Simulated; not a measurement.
# Br4, a composed functional: a self-consistent calculation at fixed positions

Program: an electronic-structure code (development build), plane waves with its own PAW datasets. The cell is a known structure type with other elements put in, then strained and with its atoms displaced. It was generated, and needn't be a real material.

## Input

Lengths are in Å, energies in eV and positions fractional. Keys for the starting density, mixing and convergence are left out.

```yaml
crystal:
  lattice:
    - [3.443699, 2.474371, -0.12976]
    - [3.404071, -2.418981, -0.185717]
    - [0.411774, -0.102091, -8.868878]
  atoms:
    - { symbol: Br, position: [0.125699, 0.873528, 0.894998] }
    - { symbol: Br, position: [0.367055, 0.632549, 0.399392] }
    - { symbol: Br, position: [0.874941, 0.131189, 0.099234] }
    - { symbol: Br, position: [0.630078, 0.369628, 0.6002] }
kpoints:
  mp_grid: { grid: [5, 5, 2], shift: [0.0, 0.5, 0.5] }
magnetization:
  spin_polarized: false
scf:
  occupations: { method: fermi_dirac }
  lower_state_search: "off"
hamiltonian:
  pseudopotentials: { kind: paw }
  xc: { exchange: rpbe, correlation: lyp }
basis:
  ecutwfc: 420
```

## Result

- Free energy: -11156.8845 eV per cell, -2789.2211 eV per atom (its zero depends on the PAW datasets)
- Energy extrapolated to zero smearing: -11156.8845 eV per cell
- Valence electrons: 28
- k-points at the start of the run: 25
- Spin: not polarised

Electrons near each atom are the smooth valence density's integral over a sphere (radii in Å: Br 1.40). The spheres may overlap, only waves up to 11 Å⁻¹ are summed, and the values aren't ionic charges.

| Atom | Electrons |
|---|---|
| Br 1 | 6.08 |
| Br 2 | 6.14 |
| Br 3 | 6.08 |
| Br 4 | 6.14 |

Long-wave Fourier components of the smooth valence density, as its integral over the cell times exp(-iG·r), in electrons:

| h k l | d, Å | Re | Im |
|---|---|---|---|
| 0 0 1 | 8.839 | -0.08 | 0.17 |
| 0 0 2 | 4.419 | 5.45 | 0.10 |
| 1 0 0 | 4.010 | 0.21 | -0.06 |
| 0 1 0 | 3.943 | 0.09 | -0.05 |
| 0 1 1 | 3.703 | 8.33 | -0.04 |
| 1 0 1 | 3.700 | 8.31 | 0.13 |
| 1 0 -1 | 3.605 | 8.21 | 0.03 |
| 0 1 -1 | 3.507 | 7.72 | -0.23 |
| 1 1 0 | 3.413 | 13.4 | -0.10 |
| 1 1 1 | 3.287 | -0.13 | -0.01 |
| 1 1 -1 | 3.089 | 0.02 | -0.17 |
| 0 1 2 | 3.055 | -8.18 | -0.04 |
| 1 0 2 | 3.022 | 7.88 | 0.20 |
| 0 0 3 | 2.946 | -0.16 | -0.10 |

This state isn't known to be the ground state.
